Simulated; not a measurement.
# Sr2N4H7, r2SCAN: a self-consistent calculation at fixed positions

Program: an electronic-structure code (development build), plane waves with its own PAW datasets. The cell is a crystal's, with a point defect. It was generated, and needn't be a real material.

## Input

Lengths are in Å, energies in eV and positions fractional. Keys for the starting density, mixing and convergence are left out.

```yaml
crystal:
  lattice:
    - [-0.09441, 5.435325, 0.067002]
    - [5.448409, -0.09441, -0.014993]
    - [2.692003, 2.603406, -5.497894]
  atoms:
    - { symbol: Sr, position: [0.992562, 0.998002, 0.005261] }
    - { symbol: Sr, position: [0.749049, 0.250114, 0.499629] }
    - { symbol: "N", position: [0.243783, 0.242194, 0.513379] }
    - { symbol: "N", position: [0.003411, 0.486448, 0.01145] }
    - { symbol: "N", position: [0.500983, 3.4e-05, 0.977972] }
    - { symbol: "N", position: [0.772383, 0.753036, 0.468274] }
    - { symbol: H, position: [0.858872, 0.696697, 0.599362] }
    - { symbol: H, position: [0.451907, 0.798561, 0.094883] }
    - { symbol: H, position: [0.540456, 0.703088, 0.599024] }
    - { symbol: H, position: [0.437643, 0.110533, 0.107115] }
    - { symbol: H, position: [0.301967, 0.137283, 0.399991] }
    - { symbol: H, position: [0.212466, 0.542628, 0.898202] }
    - { symbol: H, position: [0.297185, 0.461391, 0.400521] }
kpoints:
  mp_grid: { grid: [4, 4, 3], shift: [0.0, 0.5, 0.5] }
magnetization:
  spin_polarized: false
scf:
  occupations: { method: fermi_dirac }
  lower_state_search: "off"
hamiltonian:
  pseudopotentials: { kind: paw }
  xc: r2scan
basis:
  ecutwfc: 500
```

## Result

- Free energy: -8766.0598 eV per cell, -674.3123 eV per atom (its zero depends on the PAW datasets)
- Energy extrapolated to zero smearing: -8765.9614 eV per cell
- Valence electrons: 47
- k-points at the start of the run: 24
- Spin: not polarised

Electrons near each atom are the smooth valence density's integral over a sphere (radii in Å: Sr 1.40, N 1.02, H 0.66). The spheres may overlap, only waves up to 11 Å⁻¹ are summed, and the values aren't ionic charges.

| Atom | Electrons |
|---|---|
| Sr 1 | 8.04 |
| Sr 2 | 8.04 |
| N 3 | 5.11 |
| N 4 | 4.78 |
| N 5 | 5.09 |
| N 6 | 5.04 |
| H 7 | 0.85 |
| H 8 | 0.99 |
| H 9 | 0.74 |
| H 10 | 0.72 |
| H 11 | 0.86 |
| H 12 | 0.92 |
| H 13 | 0.86 |

Long-wave Fourier components of the smooth valence density, as its integral over the cell times exp(-iG·r), in electrons:

| h k l | d, Å | Re | Im |
|---|---|---|---|
| 0 0 1 | 5.523 | -0.59 | -0.94 |
| 1 0 0 | 4.922 | 5.93 | 5.46 |
| 0 1 1 | 4.894 | 7.36 | 6.39 |
| 0 1 0 | 4.875 | 6.80 | -6.32 |
| 1 0 1 | 4.828 | 5.99 | -7.38 |
| 1 -1 0 | 3.914 | 0.45 | 0.59 |
| 1 1 1 | 3.781 | 0.43 | 0.32 |
| 1 -1 -1 | 3.225 | -6.06 | 2.12 |
| 1 -1 1 | 3.162 | -6.76 | 0.82 |
| 1 1 0 | 3.140 | -6.32 | 0.50 |
| 1 1 2 | 3.100 | -6.55 | -0.71 |
| 1 0 -1 | 3.083 | 3.69 | -4.68 |
| 0 1 2 | 3.057 | 4.30 | -4.68 |
| 0 1 -1 | 3.043 | 4.99 | 4.65 |

This state isn't known to be the ground state.
